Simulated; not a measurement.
# Si2Pt2Th, a composed functional: a self-consistent calculation at fixed positions

Program: an electronic-structure code (development build), plane waves with its own PAW datasets. The cell is strained, with displaced atoms. It was generated, and needn't be a real material.

## Input

Lengths are in Å, energies in eV and positions fractional. Keys for the starting density, mixing and convergence are left out.

```yaml
crystal:
  lattice:
    - [0.019775, 4.259745, 0.064451]
    - [4.07871, 0.019775, -0.032486]
    - [2.086592, 2.065658, -5.251874]
  atoms:
    - { symbol: Si, position: [0.357324, 0.386842, 0.237017] }
    - { symbol: Si, position: [0.610788, 0.634511, 0.749712] }
    - { symbol: Pt, position: [0.746254, 0.251291, 0.488717] }
    - { symbol: Pt, position: [0.239745, 0.78406, 0.493651] }
    - { symbol: Th, position: [0.024337, 0.00177, 0.985945] }
kpoints:
  mp_grid: { grid: [5, 5, 4], shift: [0.0, 0.5, 0.0] }
magnetization:
  spin_polarized: false
scf:
  occupations: { method: fermi_dirac, width: 0.1213 }
  lower_state_search: "off"
hamiltonian:
  pseudopotentials: { kind: paw }
  xc: { exchange: { rpw86: 0.6, pbe: 0.4 }, correlation: lyp }
basis:
  ecutwfc: 420
```

## Result

- Free energy: -39675.2083 eV per cell, -7935.0417 eV per atom (its zero depends on the PAW datasets)
- Energy extrapolated to zero smearing: -39675.1318 eV per cell
- Valence electrons: 56
- k-points at the start of the run: 51
- Spin: not polarised

Electrons near each atom are the smooth valence density's integral over a sphere (radii in Å: Si 1.40, Pt 1.40, Th 1.40). The spheres may overlap, only waves up to 11 Å⁻¹ are summed, and the values aren't ionic charges.

| Atom | Electrons |
|---|---|
| Si 1 | 3.82 |
| Si 2 | 3.78 |
| Pt 3 | 17.23 |
| Pt 4 | 17.25 |
| Th 5 | 8.54 |

Long-wave Fourier components of the smooth valence density, as its integral over the cell times exp(-iG·r), in electrons:

| h k l | d, Å | Re | Im |
|---|---|---|---|
| 0 0 1 | 5.266 | -22.0 | -0.96 |
| 1 0 0 | 3.989 | 3.74 | -1.22 |
| 1 0 1 | 3.908 | 2.88 | -0.84 |
| 0 1 1 | 3.823 | -0.14 | 0.70 |
| 0 1 0 | 3.784 | 5.67 | -0.17 |
| 1 1 1 | 2.960 | -15.7 | 0.15 |
| 1 -1 0 | 2.931 | -15.4 | -3.44 |
| 1 0 -1 | 2.748 | 3.46 | -0.69 |
| 0 1 2 | 2.681 | 6.44 | 0.50 |
| 1 0 2 | 2.671 | 3.60 | 0.20 |
| 0 1 -1 | 2.641 | 2.07 | -0.10 |
| 0 0 2 | 2.633 | 20.1 | 2.47 |
| 1 -1 -1 | 2.596 | 21.0 | 1.25 |
| 1 1 0 | 2.591 | 21.2 | -1.69 |

This state isn't known to be the ground state.
